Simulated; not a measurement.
# Ni2O8H2, PBE +U: a self-consistent calculation at fixed positions

Program: an electronic-structure code (development build), plane waves with its own PAW datasets. The cell is a known structure type with other elements put in, then strained and with its atoms displaced. It was generated, and needn't be a real material.

## Input

Lengths are in Å, energies in eV and positions fractional. Keys for the starting density, mixing and convergence are left out.

```yaml
crystal:
  lattice:
    - [4.383595, 0.006379, 0.008746]
    - [0.007852, 5.368055, -0.010961]
    - [0.006881, -0.009505, 4.661455]
  atoms:
    - { symbol: Ni, position: [0.526774, 0.653697, 0.22516], spin: 2.0 }
    - { symbol: Ni, position: [0.499753, 0.330978, 0.746819], spin: -2.0 }
    - { symbol: O, position: [0.233266, 0.115548, 0.914379] }
    - { symbol: O, position: [0.780469, 0.113534, 0.574916] }
    - { symbol: O, position: [0.740404, 0.873672, 0.103891] }
    - { symbol: O, position: [0.224574, 0.877553, 0.434923] }
    - { symbol: O, position: [0.258844, 0.385141, 0.381911] }
    - { symbol: O, position: [0.738637, 0.348387, 0.091189] }
    - { symbol: O, position: [0.728785, 0.607008, 0.597279] }
    - { symbol: O, position: [0.256835, 0.62379, 0.889144] }
    - { symbol: H, position: [0.001735, 0.180931, 0.256034] }
    - { symbol: H, position: [0.008431, 0.820474, 0.750715] }
kpoints:
  mp_grid: { grid: [4, 4, 4], shift: [0.5, 0.5, 0.5] }
magnetization:
  spin_polarized: true
scf:
  occupations: { method: cold, width: 0.0433 }
hamiltonian:
  pseudopotentials: { kind: paw }
  xc: pbe
  hubbard:
    projectors: all-electron-ortho-atomic
    sites:
      - { species: Ni, l: d, u_eff: 1.87 }
      - { species: O, l: p, u_eff: 2.55 }
basis:
  ecutwfc: 420
```

## Result

- Free energy: -16213.6437 eV per cell, -1351.1370 eV per atom (its zero depends on the PAW datasets)
- Energy extrapolated to zero smearing: -16213.6437 eV per cell
- Valence electrons: 86
- k-points at the start of the run: 32
- Spin: collinear
- Total spin moment of the cell: about -2.0 μB

Electrons near each atom are the smooth valence density's integral over a sphere (radii in Å: Ni 1.38, O 0.95, H 0.66). The spheres may overlap, only waves up to 11 Å⁻¹ are summed, and the values aren't ionic charges. The spin moments are the program's own, from other spheres that don't overlap.

| Atom | Electrons | Spin moment, μB |
|---|---|---|
| Ni 1 | 18.92 | 0.10 |
| Ni 2 | 18.56 | -0.18 |
| O 3 | 5.35 | -0.85 |
| O 4 | 5.30 | 0.87 |
| O 5 | 5.52 | 0.68 |
| O 6 | 5.27 | -0.97 |
| O 7 | 5.36 | -0.76 |
| O 8 | 5.49 | 0.14 |
| O 9 | 5.47 | 0.01 |
| O 10 | 5.37 | -0.73 |
| H 11 | 0.33 | 0.01 |
| H 12 | 0.32 | 0.02 |

Long-wave Fourier components of the smooth valence density, as its integral over the cell times exp(-iG·r), in electrons:

| h k l | d, Å | Re | Im |
|---|---|---|---|
| 0 1 0 | 5.368 | -15.9 | -1.17 |
| 0 0 1 | 4.661 | 1.55 | -0.02 |
| 1 0 0 | 4.384 | -28.6 | 2.65 |
| 0 1 -1 | 3.527 | -22.3 | 0.20 |
| 0 1 1 | 3.513 | 20.3 | 1.63 |
| 1 1 0 | 3.400 | 16.5 | -0.83 |
| 1 -1 0 | 3.390 | 18.6 | -1.23 |
| 1 0 1 | 3.199 | 0.47 | 0.25 |
| 1 0 -1 | 3.188 | -6.09 | 0.17 |
| 1 -1 1 | 2.749 | 22.3 | -1.03 |
| 1 1 1 | 2.747 | -21.8 | 0.33 |
| 1 1 -1 | 2.747 | 20.2 | -3.98 |
| 1 -1 -1 | 2.735 | -20.8 | 4.77 |
| 0 2 0 | 2.684 | -10.4 | -1.13 |

This state isn't known to be the ground state.
